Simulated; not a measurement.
# ReBr6K2, r2SCAN: a self-consistent calculation at fixed positions

Program: an electronic-structure code (development build), plane waves with its own PAW datasets. The cell is disordered. It was generated, and needn't be a real material.

## Input

Lengths are in Å, energies in eV and positions fractional. Keys for the starting density, mixing and convergence are left out.

```yaml
crystal:
  lattice:
    - [6.07585, 0.016464, 0.654962]
    - [-1.047111, 6.699871, -0.954783]
    - [-0.71299, -1.576205, 7.579083]
  atoms:
    - { symbol: Re, position: [0.588328, 0.541801, 0.342762] }
    - { symbol: Br, position: [0.186506, 0.182935, 0.183007] }
    - { symbol: Br, position: [0.482129, 0.323596, 0.936126] }
    - { symbol: Br, position: [0.730391, 0.00829, 0.053637] }
    - { symbol: Br, position: [0.668232, 0.619193, 0.753947] }
    - { symbol: Br, position: [0.082866, 0.950802, 0.788161] }
    - { symbol: Br, position: [0.026555, 0.446743, 0.537569] }
    - { symbol: K, position: [0.099624, 0.648702, 0.112885] }
    - { symbol: K, position: [0.531336, 0.083908, 0.485289] }
kpoints:
  mp_grid: { grid: [3, 3, 3], shift: [0.0, 0.5, 0.0] }
magnetization:
  spin_polarized: false
scf:
  occupations: { method: fermi_dirac }
  lower_state_search: "off"
hamiltonian:
  pseudopotentials: { kind: paw }
  xc: r2scan
basis:
  ecutwfc: 500
```

## Result

- Free energy: -30719.0346 eV per cell, -3413.2261 eV per atom (its zero depends on the PAW datasets)
- Energy extrapolated to zero smearing: -30718.8418 eV per cell
- Valence electrons: 75
- k-points at the start of the run: 14
- Spin: not polarised

Electrons near each atom are the smooth valence density's integral over a sphere (radii in Å: Re 1.40, Br 1.40, K 1.40). The spheres may overlap, only waves up to 11 Å⁻¹ are summed, and the values aren't ionic charges.

| Atom | Electrons |
|---|---|
| Re 1 | 12.95 |
| Br 2 | 5.95 |
| Br 3 | 5.97 |
| Br 4 | 6.01 |
| Br 5 | 5.92 |
| Br 6 | 5.99 |
| Br 7 | 5.94 |
| K 8 | 7.79 |
| K 9 | 7.80 |

Long-wave Fourier components of the smooth valence density, as the integral over the cell of the density times exp(-iG·r), in electrons:

| h k l | d, Å | Re | Im |
|---|---|---|---|
| 0 0 1 | 7.358 | 0.31 | -8.64 |
| 0 1 0 | 6.394 | -8.87 | -1.42 |
| 1 0 0 | 6.022 | -8.39 | 4.73 |
| 0 1 -1 | 5.850 | 8.92 | -5.56 |
| 1 -1 0 | 4.809 | 8.55 | -9.61 |
| 1 0 -1 | 4.761 | 9.17 | -9.71 |
| 1 0 1 | 4.566 | 6.82 | -0.23 |
| 1 -1 1 | 4.475 | 7.10 | -0.62 |
| 0 1 1 | 4.202 | 4.64 | 8.51 |
| 1 1 0 | 4.055 | -0.26 | 2.10 |
| 1 1 -1 | 3.964 | 5.19 | 11.4 |
| 0 1 -2 | 3.755 | 3.65 | -2.36 |
| 1 -1 -1 | 3.688 | 0.74 | 0.85 |
| 0 0 2 | 3.679 | 1.99 | 1.86 |

This state isn't known to be the ground state.
